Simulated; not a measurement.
# Na2H2, PBE: a self-consistent calculation at fixed positions

Program: an electronic-structure code (development build), plane waves with its own PAW datasets. The cell is strained, with displaced atoms. It was generated, and needn't be a real material.

## Input

Lengths are in Å, energies in eV and positions fractional. Keys for the starting density, mixing and convergence are left out.

```yaml
crystal:
  lattice:
    - [-2.462835, -0.000981, 2.467148]
    - [2.457633, -0.009927, 2.461946]
    - [-0.008946, 4.932262, -0.010909]
  atoms:
    - { symbol: Na, position: [0.96593, 0.01109, 0.98983] }
    - { symbol: Na, position: [0.489783, 0.516605, 0.503707] }
    - { symbol: H, position: [0.978434, 0.001625, 0.488836] }
    - { symbol: H, position: [0.489936, 0.470249, 0.004394] }
kpoints:
  mp_grid: { grid: [5, 5, 4], shift: [0.0, 0.5, 0.5] }
magnetization:
  spin_polarized: false
scf:
  occupations: { method: fermi_dirac }
  lower_state_search: "off"
hamiltonian:
  pseudopotentials: { kind: paw }
  xc: pbe
basis:
  ecutwfc: 420
```

## Result

- Free energy: -3005.3242 eV per cell, -751.3310 eV per atom (its zero depends on the PAW datasets)
- Energy extrapolated to zero smearing: -3005.3242 eV per cell
- Valence electrons: 20
- k-points at the start of the run: 50
- Spin: not polarised

Electrons near each atom are the smooth valence density's integral over a sphere (radii in Å: Na 1.40, H 0.66). The spheres may overlap, only waves up to 11 Å⁻¹ are summed, and the values aren't ionic charges.

| Atom | Electrons |
|---|---|
| Na 1 | 8.26 |
| Na 2 | 8.25 |
| H 3 | 0.62 |
| H 4 | 0.62 |

Long-wave Fourier components of the smooth valence density, as its integral over the cell times exp(-iG·r), in electrons:

| h k l | d, Å | Re | Im |
|---|---|---|---|
| 0 0 1 | 4.932 | -0.01 | 0.57 |
| 1 0 0 | 3.486 | -0.15 | 1.11 |
| 0 1 0 | 3.479 | 0.04 | 0.06 |
| 0 1 -1 | 2.850 | 11.4 | -1.51 |
| 1 0 -1 | 2.848 | 11.4 | 1.42 |
| 1 0 1 | 2.846 | 11.2 | 1.87 |
| 0 1 1 | 2.835 | 11.4 | -1.04 |
| 0 0 2 | 2.466 | 13.4 | 0.55 |
| 1 1 0 | 2.465 | 13.4 | 0.88 |
| 1 -1 0 | 2.460 | 13.1 | 2.74 |
| 1 1 -1 | 2.208 | -0.04 | 0.66 |
| 1 -1 1 | 2.205 | -0.28 | 0.93 |
| 1 1 1 | 2.201 | -0.12 | 1.56 |
| 1 -1 -1 | 2.198 | -0.03 | 0.05 |

This state isn't known to be the ground state.
